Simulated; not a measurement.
# Ca3Al7Ag2, PBE: a self-consistent calculation at fixed positions

Program: an electronic-structure code (development build), plane waves with its own PAW datasets. The cell is strained, with displaced atoms. It was generated, and needn't be a real material.

## Input

Lengths are in Å, energies in eV and positions fractional. Keys for the starting density, mixing and convergence are left out.

```yaml
crystal:
  lattice:
    - [2.695275, 5.05876, 0.218919]
    - [-2.658913, 5.037767, -0.099998]
    - [0.495132, -3.256303, 8.774894]
  atoms:
    - { symbol: Ca, position: [0.145019, 0.118211, 0.430294] }
    - { symbol: Ca, position: [0.858185, 0.841457, 0.562909] }
    - { symbol: Al, position: [0.569066, 0.581782, 0.245858] }
    - { symbol: Al, position: [0.120223, 0.56198, 0.258524] }
    - { symbol: Al, position: [0.573793, 0.070536, 0.252987] }
    - { symbol: Al, position: [0.919927, 0.42546, 0.754053] }
    - { symbol: Al, position: [0.422602, 0.398501, 0.732311] }
    - { symbol: Al, position: [0.411908, 0.936015, 0.752274] }
    - { symbol: Al, position: [0.505831, 0.488747, 0.498648] }
    - { symbol: Ca, position: [0.99508, 0.00966, 0.000696] }
    - { symbol: Ag, position: [0.336277, 0.328464, 0.013578] }
    - { symbol: Ag, position: [0.68526, 0.647013, 0.998443] }
kpoints:
  mp_grid: { grid: [4, 4, 2], shift: [0.0, 0.0, 0.5] }
magnetization:
  spin_polarized: false
scf:
  occupations: { method: fermi_dirac }
  lower_state_search: "off"
hamiltonian:
  pseudopotentials: { kind: paw }
  xc: pbe
basis:
  ecutwfc: 420
```

## Result

- Free energy: -24396.6476 eV per cell, -2033.0540 eV per atom (its zero depends on the PAW datasets)
- Energy extrapolated to zero smearing: -24396.5615 eV per cell
- Valence electrons: 89
- k-points at the start of the run: 16
- Spin: not polarised

Electrons near each atom are the smooth valence density's integral over a sphere (radii in Å: Ca 1.40, Al 1.40, Ag 1.40). The spheres may overlap, only waves up to 11 Å⁻¹ are summed, and the values aren't ionic charges.

| Atom | Electrons |
|---|---|
| Ca 1 | 8.59 |
| Ca 2 | 8.58 |
| Al 3 | 2.16 |
| Al 4 | 2.27 |
| Al 5 | 2.20 |
| Al 6 | 2.17 |
| Al 7 | 2.09 |
| Al 8 | 2.15 |
| Al 9 | 2.21 |
| Ca 10 | 8.42 |
| Ag 11 | 18.24 |
| Ag 12 | 18.20 |

Long-wave Fourier components of the smooth valence density, as its integral over the cell times exp(-iG·r), in electrons:

| h k l | d, Å | Re | Im |
|---|---|---|---|
| 0 0 1 | 8.767 | 25.5 | -1.80 |
| 1 1 -1 | 4.935 | -5.41 | -0.13 |
| 1 1 0 | 4.750 | -11.7 | -0.43 |
| 1 0 0 | 4.743 | -2.27 | 0.64 |
| 0 1 -1 | 4.561 | -12.4 | -2.67 |
| 0 1 0 | 4.555 | -4.03 | -0.97 |
| 0 0 2 | 4.383 | 40.7 | -2.01 |
| 1 0 -1 | 4.291 | -8.60 | 0.51 |
| 1 0 1 | 4.062 | -18.1 | 2.03 |
| 1 1 -2 | 3.959 | -19.7 | -2.35 |
| 1 1 1 | 3.685 | -8.91 | -0.83 |
| 0 1 -2 | 3.677 | -7.32 | -2.47 |
| 0 1 1 | 3.668 | -19.5 | -2.55 |
| 1 0 -2 | 3.330 | -5.23 | 0.35 |

This state isn't known to be the ground state.
